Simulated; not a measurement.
# Ge2Nd2Co2, a composed functional: a self-consistent calculation at fixed positions

Program: an electronic-structure code (development build), plane waves with its own PAW datasets. The cell is strained, with displaced atoms. It was generated, and needn't be a real material.

## Input

Lengths are in Å, energies in eV and positions fractional. Keys for the starting density, mixing and convergence are left out.

```yaml
crystal:
  lattice:
    - [4.067535, 0.071769, 0.122213]
    - [0.071769, 4.122331, -0.074984]
    - [0.200294, -0.12289, 6.759958]
  atoms:
    - { symbol: Ge, position: [0.014454, 0.485224, 0.814307] }
    - { symbol: Ge, position: [0.472743, 0.958591, 0.208237] }
    - { symbol: Nd, position: [0.049584, 0.528421, 0.292935] }
    - { symbol: Nd, position: [0.548062, 0.989161, 0.708012] }
    - { symbol: Co, position: [0.980002, 0.022913, 0.00097] }
    - { symbol: Co, position: [0.493615, 0.490692, 0.988309] }
kpoints:
  mp_grid: { grid: [5, 5, 3], shift: [0.5, 0.0, 0.5] }
magnetization:
  spin_polarized: false
scf:
  occupations: { method: gaussian, width: 0.111 }
  lower_state_search: "off"
hamiltonian:
  pseudopotentials: { kind: paw }
  xc: { exchange: rpw86, correlation: lyp }
basis:
  ecutwfc: 420
```

## Result

- Free energy: -33724.8891 eV per cell, -5620.8148 eV per atom (its zero depends on the PAW datasets)
- Energy extrapolated to zero smearing: -33724.7815 eV per cell
- Valence electrons: 90
- k-points at the start of the run: 38
- Spin: not polarised

Electrons near each atom are the smooth valence density's integral over a sphere (radii in Å: Ge 1.40, Nd 1.40, Co 1.39). The spheres may overlap, only waves up to 11 Å⁻¹ are summed, and the values aren't ionic charges.

| Atom | Electrons |
|---|---|
| Ge 1 | 13.41 |
| Ge 2 | 13.35 |
| Nd 3 | 11.76 |
| Nd 4 | 11.69 |
| Co 5 | 16.98 |
| Co 6 | 17.02 |

Long-wave Fourier components of the smooth valence density, as its integral over the cell times exp(-iG·r), in electrons:

| h k l | d, Å | Re | Im |
|---|---|---|---|
| 0 0 1 | 6.747 | 34.1 | 0.49 |
| 0 1 0 | 4.118 | -0.33 | 1.19 |
| 1 0 0 | 4.060 | -0.03 | -1.85 |
| 0 1 -1 | 3.576 | -6.06 | 2.60 |
| 1 0 1 | 3.576 | -4.18 | 4.54 |
| 0 1 1 | 3.457 | 2.88 | -8.70 |
| 1 0 -1 | 3.389 | 6.60 | -4.08 |
| 0 0 2 | 3.374 | -2.79 | 4.22 |
| 1 1 0 | 2.946 | -5.16 | 1.41 |
| 1 -1 0 | 2.840 | -6.16 | 8.64 |
| 1 1 1 | 2.716 | 18.5 | -1.18 |
| 1 -1 1 | 2.684 | 18.4 | 4.79 |
| 1 1 -1 | 2.683 | 23.3 | -0.92 |
| 1 0 2 | 2.676 | 3.20 | 17.4 |

This state isn't known to be the ground state.
